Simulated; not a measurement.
# Pd2S2, a composed functional: a self-consistent calculation at fixed positions

Program: an electronic-structure code (development build), plane waves with its own PAW datasets. The cell is a known structure type with other elements put in, then strained and with its atoms displaced. It was generated, and needn't be a real material.

## Input

Lengths are in Å, energies in eV and positions fractional. Keys for the starting density, mixing and convergence are left out.

```yaml
crystal:
  lattice:
    - [1.796116, 3.137836, 0.013667]
    - [-1.858377, 3.173782, 0.005587]
    - [0.010922, 0.015027, 4.978667]
  atoms:
    - { symbol: Pd, position: [0.976101, 0.032851, 0.995541] }
    - { symbol: Pd, position: [0.996093, 0.010083, 0.517576] }
    - { symbol: S, position: [0.339099, 0.317838, 0.256496] }
    - { symbol: S, position: [0.690062, 0.661541, 0.744761] }
kpoints:
  mp_grid: { grid: [4, 4, 2], shift: [0, 0, 0] }
magnetization:
  spin_polarized: false
scf:
  occupations: { method: fermi_dirac, width: 0.0123 }
hamiltonian:
  pseudopotentials: { kind: paw }
  xc:
    exchange: hjs_pbesol
    correlation: pbesol
    exx: { coeff: 0.338, omega: 0.266 }
basis:
  ecutwfc: 420
```

## Result

The hybrid ran on the mesh above. Its free energy and density were then corrected to a 6×6×4 mesh, by adding the change that a PBEsol run showed between the two meshes.

- Free energy: -15653.3029 eV per cell, -3913.3257 eV per atom (its zero depends on the PAW datasets)
- Valence electrons: 48
- k-points at the start of the run: 20
- Spin: not polarised

Electrons near each atom are the smooth valence density's integral over a sphere (radii in Å: Pd 1.40, S 1.32). The spheres may overlap, only waves up to 11 Å⁻¹ are summed, and the values aren't ionic charges.

| Atom | Electrons |
|---|---|
| Pd 1 | 17.79 |
| Pd 2 | 17.85 |
| S 3 | 5.49 |
| S 4 | 5.59 |

Long-wave Fourier components of the smooth valence density, as its integral over the cell times exp(-iG·r), in electrons:

| h k l | d, Å | Re | Im |
|---|---|---|---|
| 0 0 1 | 4.979 | -0.23 | 2.09 |
| 0 1 0 | 3.189 | 21.4 | -3.45 |
| 1 1 0 | 3.155 | 21.0 | -1.05 |
| 1 0 0 | 3.135 | 21.5 | 2.32 |
| 0 1 -1 | 2.687 | 3.38 | -2.72 |
| 0 1 1 | 2.685 | -3.53 | -0.26 |
| 1 1 1 | 2.672 | 3.53 | 1.17 |
| 1 0 1 | 2.661 | -3.65 | 3.14 |
| 1 1 -1 | 2.658 | -3.21 | -1.57 |
| 1 0 -1 | 2.645 | 3.65 | -0.47 |
| 0 0 2 | 2.489 | 16.0 | -1.58 |
| 0 1 -2 | 1.963 | 14.6 | -0.74 |
| 0 1 2 | 1.962 | 14.8 | -3.11 |
| 1 1 2 | 1.960 | 14.8 | -1.86 |

This state isn't known to be the ground state.
